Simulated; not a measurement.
# V2Hg4Se8K2, a composed functional +U: a self-consistent calculation at fixed positions

Program: an electronic-structure code (development build), plane waves with its own PAW datasets. The cell is a slab in vacuum. It was generated, and needn't be a real material.

## Input

Lengths are in Å, energies in eV and positions fractional. Keys for the starting density, mixing and convergence are left out.

```yaml
crystal:
  lattice:
    - [5.917237, 0.0, 0.0]
    - [3.6e-05, -8.0589, 0.0]
    - [0.0, 0.0, 18.101743]
  atoms:
    - { symbol: V, position: [0.107461, 0.752138, 0.26304] }
    - { symbol: V, position: [0.093281, 0.247011, 0.501519] }
    - { symbol: Hg, position: [0.600102, 0.749575, 0.265027] }
    - { symbol: Hg, position: [0.599577, 0.247786, 0.49807] }
    - { symbol: Hg, position: [0.079898, 0.498119, 0.381111] }
    - { symbol: Hg, position: [0.080754, 0.004617, 0.385286] }
    - { symbol: Se, position: [0.337225, 0.741735, 0.375946] }
    - { symbol: Se, position: [0.350501, 0.249223, 0.386336] }
    - { symbol: Se, position: [0.853145, 0.502, 0.25913] }
    - { symbol: Se, position: [0.86253, 0.50543, 0.504127] }
    - { symbol: Se, position: [0.871314, 0.000158, 0.25922] }
    - { symbol: Se, position: [0.869245, 0.998484, 0.502394] }
    - { symbol: Se, position: [0.339843, 0.753753, 0.151597] }
    - { symbol: Se, position: [0.840395, 0.246765, 0.069616] }
    - { symbol: K, position: [0.840824, 0.748785, 0.037477] }
    - { symbol: K, position: [0.34769, 0.247808, 0.18132] }
kpoints:
  mp_grid: { grid: [3, 3, 1], shift: [0.0, 0.5, 0.0] }
magnetization:
  spin_polarized: false
scf:
  occupations: { method: cold, width: 0.0457 }
  lower_state_search: "off"
hamiltonian:
  pseudopotentials: { kind: paw }
  xc:
    exchange: { pbe: { weight: 1.0, kappa: 0.871, mu: 0.2033 } }
    correlation: lda
  hubbard:
    projectors: all-electron-ortho-atomic
    sites: [{ species: V, l: d, u_eff: 1.71 }]
basis:
  ecutwfc: 420
```

## Result

- Free energy: -108504.1868 eV per cell, -6781.5117 eV per atom (its zero depends on the PAW datasets)
- Energy extrapolated to zero smearing: -108504.1910 eV per cell
- Valence electrons: 252
- k-points at the start of the run: 5
- Spin: not polarised

Electrons near each atom are the smooth valence density's integral over a sphere (radii in Å: V 1.40, Hg 1.40, Se 1.40, K 1.40). The spheres may overlap, only waves up to 11 Å⁻¹ are summed, and the values aren't ionic charges.

| Atom | Electrons |
|---|---|
| V 1 | 12.23 |
| V 2 | 12.05 |
| Hg 3 | 18.84 |
| Hg 4 | 18.76 |
| Hg 5 | 18.84 |
| Hg 6 | 18.85 |
| Se 7 | 15.24 |
| Se 8 | 15.25 |
| Se 9 | 15.10 |
| Se 10 | 15.06 |
| Se 11 | 15.09 |
| Se 12 | 15.16 |
| Se 13 | 15.04 |
| Se 14 | 14.74 |
| K 15 | 7.76 |
| K 16 | 7.79 |

Eigenvalues of the Hubbard occupation matrices (for one spin):

- V 1 3d: 0.29 0.30 0.34 0.39 0.62
- V 2 3d: 0.11 0.23 0.29 0.43 0.88

Long-wave Fourier components of the smooth valence density, as its integral over the cell times exp(-iG·r), in electrons:

| h k l | d, Å | Re | Im |
|---|---|---|---|
| 0 0 1 | 18.102 | -85.5 | -141 |
| 0 0 2 | 9.051 | 13.7 | 39.3 |
| 0 1 0 | 8.059 | 0.60 | -0.50 |
| 0 1 1 | 7.362 | 30.9 | 27.1 |
| 0 1 -1 | 7.362 | -30.5 | 26.9 |
| 0 0 3 | 6.034 | -18.2 | -14.1 |
| 0 1 2 | 6.019 | -2.81 | -62.7 |
| 0 1 -2 | 6.019 | 5.29 | -60.6 |
| 1 0 0 | 5.917 | 42.0 | 9.96 |
| 1 0 1 | 5.624 | -32.0 | -6.00 |
| 1 0 -1 | 5.624 | -9.48 | 26.5 |
| 1 0 2 | 4.953 | 47.8 | 33.1 |
| 1 0 -2 | 4.953 | -16.4 | 1.43 |
| 0 1 3 | 4.830 | -34.2 | 29.3 |

This state isn't known to be the ground state.
